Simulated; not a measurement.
# V4Ga10, PBE: a self-consistent calculation at fixed positions

Program: an electronic-structure code (development build), plane waves with its own PAW datasets. The cell is strained, with displaced atoms. It was generated, and needn't be a real material.

## Input

Lengths are in Å, energies in eV and positions fractional. Keys for the starting density, mixing and convergence are left out.

```yaml
crystal:
  lattice:
    - [8.876164, 0.00166, -0.013522]
    - [0.00166, 8.984052, 0.063794]
    - [-0.004061, 0.019157, 2.741242]
  atoms:
    - { symbol: V, position: [0.316574, 0.830564, 0.544321] }
    - { symbol: V, position: [0.180381, 0.319119, 0.483156] }
    - { symbol: V, position: [0.672389, 0.178031, 0.45102] }
    - { symbol: V, position: [0.828931, 0.680231, 0.526821] }
    - { symbol: Ga, position: [0.281427, 0.556569, 0.017772] }
    - { symbol: Ga, position: [0.456394, 0.321382, 0.070709] }
    - { symbol: Ga, position: [0.734366, 0.454463, 0.00752] }
    - { symbol: Ga, position: [0.561945, 0.698931, 0.0052] }
    - { symbol: Ga, position: [0.781483, 0.915699, 0.070722] }
    - { symbol: Ga, position: [0.947562, 0.222271, 0.031475] }
    - { symbol: Ga, position: [0.186877, 0.065679, 0.01798] }
    - { symbol: Ga, position: [0.066886, 0.796866, 0.977821] }
    - { symbol: Ga, position: [0.479504, 0.995927, 0.989479] }
    - { symbol: Ga, position: [0.000263, 0.502918, 0.039548] }
kpoints:
  mp_grid: { grid: [2, 2, 7], shift: [0.5, 0.5, 0.5] }
magnetization:
  spin_polarized: false
scf:
  occupations: { method: fermi_dirac }
  lower_state_search: "off"
hamiltonian:
  pseudopotentials: { kind: paw }
  xc: pbe
basis:
  ecutwfc: 420
```

## Result

- Free energy: -49481.6903 eV per cell, -3534.4064 eV per atom (its zero depends on the PAW datasets)
- Energy extrapolated to zero smearing: -49481.5536 eV per cell
- Valence electrons: 182
- k-points at the start of the run: 14
- Spin: not polarised

Electrons near each atom are the smooth valence density's integral over a sphere (radii in Å: V 1.40, Ga 1.40). The spheres may overlap, only waves up to 11 Å⁻¹ are summed, and the values aren't ionic charges.

| Atom | Electrons |
|---|---|
| V 1 | 12.33 |
| V 2 | 12.35 |
| V 3 | 12.11 |
| V 4 | 12.50 |
| Ga 5 | 12.22 |
| Ga 6 | 12.15 |
| Ga 7 | 12.33 |
| Ga 8 | 12.13 |
| Ga 9 | 12.19 |
| Ga 10 | 12.27 |
| Ga 11 | 12.28 |
| Ga 12 | 12.25 |
| Ga 13 | 12.32 |
| Ga 14 | 12.52 |

Long-wave Fourier components of the smooth valence density, as its integral over the cell times exp(-iG·r), in electrons:

| h k l | d, Å | Re | Im |
|---|---|---|---|
| 0 1 0 | 8.983 | -4.04 | 2.56 |
| 1 0 0 | 8.876 | 3.61 | -1.10 |
| 1 1 0 | 6.315 | -11.6 | -3.94 |
| 1 -1 0 | 6.313 | -7.82 | -2.53 |
| 0 2 0 | 4.492 | -8.55 | 5.33 |
| 2 0 0 | 4.438 | -9.46 | -2.29 |
| 1 2 0 | 4.008 | 5.70 | -4.97 |
| 1 -2 0 | 4.007 | -10.8 | -1.68 |
| 2 1 0 | 3.980 | -9.85 | -8.30 |
| 2 -1 0 | 3.978 | 9.94 | 0.41 |
| 2 2 0 | 3.158 | -21.4 | 3.69 |
| 2 -2 0 | 3.156 | -7.08 | 4.56 |
| 0 3 0 | 2.994 | -3.21 | 3.19 |
| 3 0 0 | 2.959 | -7.31 | -4.96 |

This state isn't known to be the ground state.
